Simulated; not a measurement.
# ReHg2, r2SCAN: a self-consistent calculation at fixed positions

Program: an electronic-structure code (development build), plane waves with its own PAW datasets. The cell is a known structure type with other elements put in, at an estimated volume. It was generated, and needn't be a real material.

## Input

Lengths are in Å, energies in eV and positions fractional. Keys for the starting density, mixing and convergence are left out.

```yaml
crystal:
  lattice:
    - [0.0, 3.64659325, 3.64659325]
    - [3.64659325, 0.0, 3.64659325]
    - [3.64659325, 3.64659325, 0.0]
  atoms:
    - { symbol: Re, position: [0.0, 0.0, 0.0] }
    - { symbol: Hg, position: [0.25, 0.25, 0.25] }
    - { symbol: Hg, position: [0.75, 0.75, 0.75] }
kpoints:
  mp_grid: { grid: [4, 4, 4], shift: [0.0, 0.0, 0.0] }
magnetization:
  spin_polarized: false
scf:
  occupations: { method: fermi_dirac }
  lower_state_search: "off"
hamiltonian:
  pseudopotentials: { kind: paw }
  xc: r2scan
basis:
  ecutwfc: 500
```

## Result

- Free energy: -38530.0155 eV per cell, -12843.3385 eV per atom (its zero depends on the PAW datasets)
- Energy extrapolated to zero smearing: -38529.8723 eV per cell
- Valence electrons: 55
- k-points at the start of the run: 8
- Spin: not polarised

Electrons near each atom are the smooth valence density's integral over a sphere (radii in Å: Re 1.40, Hg 1.40). The spheres may overlap, only waves up to 11 Å⁻¹ are summed, and the values aren't ionic charges.

| Atom | Electrons |
|---|---|
| Re 1 | 13.03 |
| Hg 2 | 18.44 |
| Hg 3 | 18.44 |

Long-wave Fourier components of the smooth valence density, as its integral over the cell times exp(-iG·r), in electrons:

| h k l | d, Å | Re | Im |
|---|---|---|---|
| 0 1 0 | 4.211 | 10.7 | 0.00 |
| 1 0 0 | 4.211 | 10.7 | 0.00 |
| 1 1 1 | 4.211 | 10.7 | 0.00 |
| 0 0 1 | 4.211 | 10.7 | 0.00 |
| 1 1 0 | 3.647 | -19.0 | 0.00 |
| 0 1 1 | 3.647 | -19.0 | 0.00 |
| 1 0 1 | 3.647 | -19.0 | 0.00 |
| 1 -1 0 | 2.579 | 28.5 | 0.00 |
| 0 1 -1 | 2.579 | 28.5 | 0.00 |
| 1 0 -1 | 2.579 | 28.5 | 0.00 |
| 1 2 1 | 2.579 | 28.5 | 0.00 |
| 2 1 1 | 2.579 | 28.5 | 0.00 |
| 1 1 2 | 2.579 | 28.5 | 0.00 |
| 1 2 0 | 2.199 | 5.39 | 0.00 |

This state isn't known to be the ground state.
